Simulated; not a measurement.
# S8Y4Sc2Cu2, LDA: a self-consistent calculation at fixed positions

Program: an electronic-structure code (development build), plane waves with its own PAW datasets. The cell is a slab in vacuum. It was generated, and needn't be a real material.

## Input

Lengths are in Å, energies in eV and positions fractional. Keys for the starting density, mixing and convergence are left out.

```yaml
crystal:
  lattice:
    - [6.686667, 0.0, 0.0]
    - [-0.0691, 13.173737, 0.0]
    - [0.0, 0.0, 12.502749]
  atoms:
    - { symbol: S, position: [0.533321, 0.388085, 0.061246] }
    - { symbol: S, position: [0.608612, 0.891135, 0.191038] }
    - { symbol: S, position: [0.653717, 0.610605, 0.185633] }
    - { symbol: S, position: [0.52253, 0.105225, 0.046496] }
    - { symbol: "Y", position: [0.33053, 0.92867, 0.09227] }
    - { symbol: "Y", position: [0.826882, 0.467158, 0.172057] }
    - { symbol: "Y", position: [0.834667, 0.05985, 0.163933] }
    - { symbol: "Y", position: [0.345754, 0.557192, 0.080786] }
    - { symbol: S, position: [0.143536, 0.986562, 0.256535] }
    - { symbol: S, position: [0.135112, 0.467398, 0.273795] }
    - { symbol: Sc, position: [0.799517, 0.733728, 0.006867] }
    - { symbol: Sc, position: [0.367928, 0.240096, 0.23673] }
    - { symbol: S, position: [0.20024, 0.751714, 0.089932] }
    - { symbol: S, position: [0.929774, 0.232479, 0.13381] }
    - { symbol: Cu, position: [0.465067, 0.744831, 0.217158] }
    - { symbol: Cu, position: [0.66835, 0.270373, 0.032325] }
kpoints:
  mp_grid: { grid: [3, 2, 1], shift: [0.0, 0.5, 0.0] }
magnetization:
  spin_polarized: false
scf:
  occupations: { method: fermi_dirac }
  lower_state_search: "off"
hamiltonian:
  pseudopotentials: { kind: paw }
  xc: lda
basis:
  ecutwfc: 420
```

## Result

- Free energy: -39234.9124 eV per cell, -2452.1820 eV per atom (its zero depends on the PAW datasets)
- Energy extrapolated to zero smearing: -39234.6277 eV per cell
- Valence electrons: 152
- k-points at the start of the run: 3
- Spin: not polarised

Electrons near each atom are the smooth valence density's integral over a sphere (radii in Å: S 1.32, Y 1.40, Sc 1.40, Cu 1.40). The spheres may overlap, only waves up to 11 Å⁻¹ are summed, and the values aren't ionic charges.

| Atom | Electrons |
|---|---|
| S 1 | 5.96 |
| S 2 | 5.55 |
| S 3 | 5.64 |
| S 4 | 5.32 |
| Y 5 | 9.24 |
| Y 6 | 9.22 |
| Y 7 | 9.04 |
| Y 8 | 8.89 |
| S 9 | 5.30 |
| S 10 | 5.25 |
| Sc 11 | 9.22 |
| Sc 12 | 9.13 |
| S 13 | 5.37 |
| S 14 | 5.41 |
| Cu 15 | 18.72 |
| Cu 16 | 19.24 |

Long-wave Fourier components of the smooth valence density, as its integral over the cell times exp(-iG·r), in electrons:

| h k l | d, Å | Re | Im |
|---|---|---|---|
| 0 1 0 | 13.174 | -3.29 | 1.71 |
| 0 0 1 | 12.503 | 84.1 | -95.2 |
| 0 1 1 | 9.069 | 3.89 | -3.88 |
| 0 1 -1 | 9.069 | -9.13 | -4.49 |
| 1 0 0 | 6.687 | -34.4 | 12.7 |
| 0 2 0 | 6.587 | -22.2 | 0.86 |
| 0 0 2 | 6.251 | -8.48 | -68.6 |
| 1 -1 0 | 5.975 | -15.6 | 2.24 |
| 1 1 0 | 5.950 | 17.9 | -12.1 |
| 1 0 1 | 5.896 | -24.4 | 40.1 |
| 1 0 -1 | 5.896 | -18.7 | -0.74 |
| 0 2 1 | 5.828 | -18.4 | 5.84 |
| 0 2 -1 | 5.828 | -18.7 | -5.55 |
| 0 1 2 | 5.648 | -1.78 | -15.1 |

This state isn't known to be the ground state.
